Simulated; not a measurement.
# Sn4Pd4Sm4, a composed functional: a self-consistent calculation at fixed positions

Program: an electronic-structure code (development build), plane waves with its own PAW datasets. The cell matches entry 1522796 of the Crystallography Open Database, at 1.032 times its volume per atom.

## Input

Lengths are in Å, energies in eV and positions fractional. Keys for the starting density, mixing and convergence are left out.

```yaml
crystal:
  lattice:
    - [7.401775, 0.0, 0.0]
    - [0.0, 4.684591, 0.0]
    - [0.0, 0.0, 8.028273]
  atoms:
    - { symbol: Sn, position: [0.301, 0.25, 0.41] }
    - { symbol: Sn, position: [0.199, 0.75, 0.91] }
    - { symbol: Sn, position: [0.801, 0.25, 0.09] }
    - { symbol: Sn, position: [0.699, 0.75, 0.59] }
    - { symbol: Pd, position: [0.199, 0.25, 0.09] }
    - { symbol: Pd, position: [0.301, 0.75, 0.59] }
    - { symbol: Pd, position: [0.699, 0.25, 0.41] }
    - { symbol: Pd, position: [0.801, 0.75, 0.91] }
    - { symbol: Sm, position: [0.0, 0.25, 0.7] }
    - { symbol: Sm, position: [0.5, 0.75, 0.2] }
    - { symbol: Sm, position: [0.5, 0.25, 0.8] }
    - { symbol: Sm, position: [0.0, 0.75, 0.3] }
kpoints:
  mp_grid: { grid: [3, 4, 3], shift: [0.5, 0.5, 0.5] }
magnetization:
  spin_polarized: false
scf:
  occupations: { method: fermi_dirac }
  lower_state_search: "off"
hamiltonian:
  pseudopotentials: { kind: paw }
  xc: { exchange: { slater: 0.32, pbe: 0.68 }, correlation: lda }
basis:
  ecutwfc: 420
```

## Result

- Free energy: -84847.6153 eV per cell, -7070.6346 eV per atom (its zero depends on the PAW datasets)
- Energy extrapolated to zero smearing: -84846.1064 eV per cell
- Valence electrons: 192
- k-points at the start of the run: 8
- Spin: not polarised

Electrons near each atom are the smooth valence density's integral over a sphere (radii in Å: Sn 1.40, Pd 1.40, Sm 1.40). The spheres may overlap, only waves up to 11 Å⁻¹ are summed, and the values aren't ionic charges.

| Atom | Electrons |
|---|---|
| Sn 1 | 12.44 |
| Sn 2 | 12.44 |
| Sn 3 | 12.44 |
| Sn 4 | 12.44 |
| Pd 5 | 17.36 |
| Pd 6 | 17.36 |
| Pd 7 | 17.36 |
| Pd 8 | 17.36 |
| Sm 9 | 13.71 |
| Sm 10 | 13.71 |
| Sm 11 | 13.71 |
| Sm 12 | 13.71 |

Long-wave Fourier components of the smooth valence density, as its integral over the cell times exp(-iG·r), in electrons:

| h k l | d, Å | Re | Im |
|---|---|---|---|
| 1 0 1 | 5.442 | 13.2 | 0.00 |
| 1 0 -1 | 5.442 | 13.2 | 0.00 |
| 0 1 1 | 4.046 | -10.2 | 0.00 |
| 0 1 -1 | 4.046 | 10.2 | 0.00 |
| 0 0 2 | 4.014 | 5.65 | 0.00 |
| 2 0 0 | 3.701 | -32.7 | 0.00 |
| 1 1 1 | 3.550 | -12.2 | 0.00 |
| 1 1 -1 | 3.550 | -12.2 | 0.00 |
| 1 -1 1 | 3.550 | 12.2 | 0.00 |
| 1 -1 -1 | 3.550 | 12.2 | 0.00 |
| 1 0 2 | 3.529 | -13.1 | 0.00 |
| 1 0 -2 | 3.529 | 13.1 | 0.00 |
| 2 0 1 | 3.361 | -4.70 | 0.00 |
| 2 0 -1 | 3.361 | 4.70 | 0.00 |

This state isn't known to be the ground state.
